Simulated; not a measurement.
# VN3K, PBEsol with spin-orbit coupling: a self-consistent calculation at fixed positions

Program: an electronic-structure code (development build), plane waves with its own PAW datasets. The cell is a known structure type with other elements put in, then strained and with its atoms displaced. It was generated, and needn't be a real material.

## Input

Lengths are in Å, energies in eV and positions fractional. Keys for the starting density, mixing and convergence are left out.

```yaml
crystal:
  lattice:
    - [4.001925, 0.001369, 0.000529]
    - [0.001369, 4.001566, 1.8e-05]
    - [0.000537, 1.8e-05, 4.069111]
  atoms:
    - { symbol: V, position: [0.504083, 0.488187, 0.50538], spin: 2, spin_axis: [0.69094, 0.62798, 0.35811] }
    - { symbol: "N", position: [0.495545, 0.489642, 0.04295] }
    - { symbol: K, position: [0.992489, 0.012471, 0.009074] }
    - { symbol: "N", position: [0.504292, 0.985079, 0.549316] }
    - { symbol: "N", position: [0.002407, 0.517922, 0.554598] }
kpoints:
  mp_grid: { grid: [5, 5, 5], shift: [0.5, 0.5, 0.0] }
magnetization:
  noncollinear: true
  spin_orbit: true
scf:
  occupations: { method: fermi_dirac }
hamiltonian:
  pseudopotentials: { kind: paw_fr }
  xc: pbesol
basis:
  ecutwfc: 420
```

## Result

- Free energy: -5535.2053 eV per cell, -1107.0411 eV per atom (its zero depends on the PAW datasets)
- Energy extrapolated to zero smearing: -5535.1791 eV per cell
- Valence electrons: 37
- k-points at the start of the run: 125
- Spin: spinor wavefunctions
- Total spin moment of the cell: about (-1.9, -1.7, -1.0) μB

Electrons near each atom are the smooth valence density's integral over a sphere (radii in Å: V 1.40, N 1.02, K 1.40). The spheres may overlap, only waves up to 11 Å⁻¹ are summed, and the values aren't ionic charges. The spin moments are the program's own, under a smooth weight round each atom that overlaps its neighbours', so an atom can show some of a neighbour's spin and they needn't add up to the total.

| Atom | Electrons | Spin moment (x, y, z), μB |
|---|---|---|
| V 1 | 13.07 | 0.25, 0.22, 0.13 |
| N 2 | 4.58 | -0.55, -0.50, -0.29 |
| K 3 | 7.95 | -0.04, -0.04, -0.02 |
| N 4 | 4.56 | -0.68, -0.61, -0.35 |
| N 5 | 4.56 | -0.69, -0.62, -0.35 |

Long-wave Fourier components of the smooth valence density, as its integral over the cell times exp(-iG·r), in electrons:

| h k l | d, Å | Re | Im |
|---|---|---|---|
| 0 0 1 | 4.069 | -7.24 | 1.43 |
| 1 0 0 | 4.002 | -7.51 | 0.48 |
| 0 1 0 | 4.002 | -7.49 | -0.66 |
| 1 0 1 | 2.854 | 9.67 | 0.34 |
| 0 1 1 | 2.853 | 9.34 | -0.37 |
| 0 1 -1 | 2.853 | 9.87 | -0.85 |
| 1 0 -1 | 2.853 | 9.73 | -0.54 |
| 1 1 0 | 2.831 | 9.53 | 0.71 |
| 1 -1 0 | 2.829 | 9.48 | -0.23 |
| 1 1 1 | 2.324 | 4.30 | -2.63 |
| 1 1 -1 | 2.324 | 4.31 | 1.94 |
| 1 -1 1 | 2.323 | 4.31 | -1.32 |
| 1 -1 -1 | 2.322 | 4.29 | 3.25 |
| 0 0 2 | 2.035 | 13.7 | -4.34 |

This state isn't known to be the ground state.
